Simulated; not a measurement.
# Re2, a composed functional: a self-consistent calculation at fixed positions

Program: an electronic-structure code (development build), plane waves with its own PAW datasets. The cell matches entry 2104028 of the Crystallography Open Database, at 1.039 times its volume per atom.

## Input

Lengths are in Å, energies in eV and positions fractional. Keys for the starting density, mixing and convergence are left out.

```yaml
crystal:
  lattice:
    - [2.636569, 0.0, 0.0]
    - [-1.318285, 2.283339, 0.0]
    - [0.0, 0.0, 4.215837]
  atoms:
    - { symbol: Re, position: [0.33333, 0.66667, 0.25], spin: 2.0 }
    - { symbol: Re, position: [0.66666, 0.33333, 0.75], spin: 2.0 }
kpoints:
  mp_grid: { grid: [5, 5, 3], shift: [0, 0, 0] }
magnetization:
  spin_polarized: true
scf:
  occupations: { method: gaussian, width: 0.0299 }
hamiltonian:
  pseudopotentials: { kind: paw }
  xc:
    exchange: pbe
    correlation: pbe
    exx: [{ coeff: 0.378, omega: 1.172 }, { coeff: 0.116 }]
basis:
  ecutwfc: 420
```

## Result

The hybrid ran on the mesh above. Its free energy and density were then corrected to a 8×8×4 mesh, by adding the change that a PBE run showed between the two meshes.

- Free energy: -21735.9885 eV per cell, -10867.9943 eV per atom (its zero depends on the PAW datasets)
- Valence electrons: 30
- k-points at the start of the run: 10
- Spin: collinear
- Total spin moment of the cell: about 0.1 μB

Electrons near each atom are the smooth valence density's integral over a sphere (radii in Å: Re 1.40). The spheres may overlap, only waves up to 11 Å⁻¹ are summed, and the values aren't ionic charges. The spin moments are the program's own, from other spheres that don't overlap.

| Atom | Electrons | Spin moment, μB |
|---|---|---|
| Re 1 | 14.59 | 0.05 |
| Re 2 | 14.59 | 0.05 |

Long-wave Fourier components of the smooth valence density, as its integral over the cell times exp(-iG·r), in electrons:

| h k l | d, Å | Re | Im |
|---|---|---|---|
| 0 1 0 | 2.283 | -5.71 | 0.00 |
| 1 0 0 | 2.283 | -5.71 | 0.00 |
| 1 -1 0 | 2.283 | -5.71 | 0.00 |
| 0 0 2 | 2.108 | -9.93 | 0.00 |
| 0 1 1 | 2.008 | 7.85 | 0.00 |
| 0 1 -1 | 2.008 | -7.85 | 0.00 |
| 1 0 1 | 2.008 | -7.85 | 0.00 |
| 1 0 -1 | 2.008 | 7.85 | 0.00 |
| 1 -1 1 | 2.008 | 7.85 | 0.00 |
| 1 -1 -1 | 2.008 | -7.85 | 0.00 |
| 0 1 2 | 1.549 | 2.46 | 0.00 |
| 0 1 -2 | 1.549 | 2.46 | 0.00 |
| 1 0 2 | 1.549 | 2.46 | 0.00 |
| 1 0 -2 | 1.549 | 2.46 | 0.00 |

This state isn't known to be the ground state.
